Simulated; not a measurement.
# PdY, r2SCAN with spin-orbit coupling: a self-consistent calculation at fixed positions

Program: an electronic-structure code (development build), plane waves with its own PAW datasets. The cell is a known structure type with other elements put in, then strained and with its atoms displaced. It was generated, and needn't be a real material.

## Input

Lengths are in Å, energies in eV and positions fractional. Keys for the starting density, mixing and convergence are left out.

```yaml
crystal:
  lattice:
    - [3.441109, 0.010315, -0.002683]
    - [0.010315, 3.435014, 0.002454]
    - [-0.002683, 0.002454, 3.441328]
  atoms:
    - { symbol: Pd, position: [0.998571, 0.970942, 0.023069] }
    - { symbol: "Y", position: [0.503969, 0.513857, 0.48652] }
kpoints:
  mp_grid: { grid: [5, 5, 5], shift: [0.5, 0.0, 0.0] }
magnetization:
  noncollinear: true
  spin_orbit: true
scf:
  occupations: { method: fermi_dirac, width: 0.0148 }
hamiltonian:
  pseudopotentials: { kind: paw_fr }
  xc: r2scan
basis:
  ecutwfc: 500
```

## Result

- Free energy: -10835.1570 eV per cell, -5417.5785 eV per atom (its zero depends on the PAW datasets)
- Energy extrapolated to zero smearing: -10835.1564 eV per cell
- Valence electrons: 29
- k-points at the start of the run: 63
- Spin: spinor wavefunctions, with every site's spin moment under 0.01 μB

Electrons near each atom are the smooth valence density's integral over a sphere (radii in Å: Pd 1.40, Y 1.40). The spheres may overlap, only waves up to 11 Å⁻¹ are summed, and the values aren't ionic charges.

| Atom | Electrons |
|---|---|
| Pd 1 | 17.43 |
| Y 2 | 8.95 |

Long-wave Fourier components of the smooth valence density, as its integral over the cell times exp(-iG·r), in electrons:

| h k l | d, Å | Re | Im |
|---|---|---|---|
| 0 0 1 | 3.441 | 6.78 | -2.40 |
| 1 0 0 | 3.441 | 6.85 | 0.27 |
| 0 1 0 | 3.435 | 6.69 | 2.89 |
| 1 1 0 | 2.438 | 13.3 | 1.38 |
| 1 0 -1 | 2.435 | 13.4 | 1.04 |
| 0 1 1 | 2.433 | 13.5 | 0.35 |
| 1 0 1 | 2.431 | 13.4 | -1.06 |
| 0 1 -1 | 2.429 | 12.9 | 2.40 |
| 1 -1 0 | 2.424 | 13.3 | -1.40 |
| 1 1 -1 | 1.990 | 4.01 | 2.95 |
| 1 1 1 | 1.990 | 4.36 | 0.41 |
| 1 -1 -1 | 1.984 | 4.35 | -0.14 |
| 1 -1 1 | 1.980 | 4.00 | -2.66 |
| 0 0 2 | 1.721 | 7.35 | -1.32 |

This state isn't known to be the ground state.
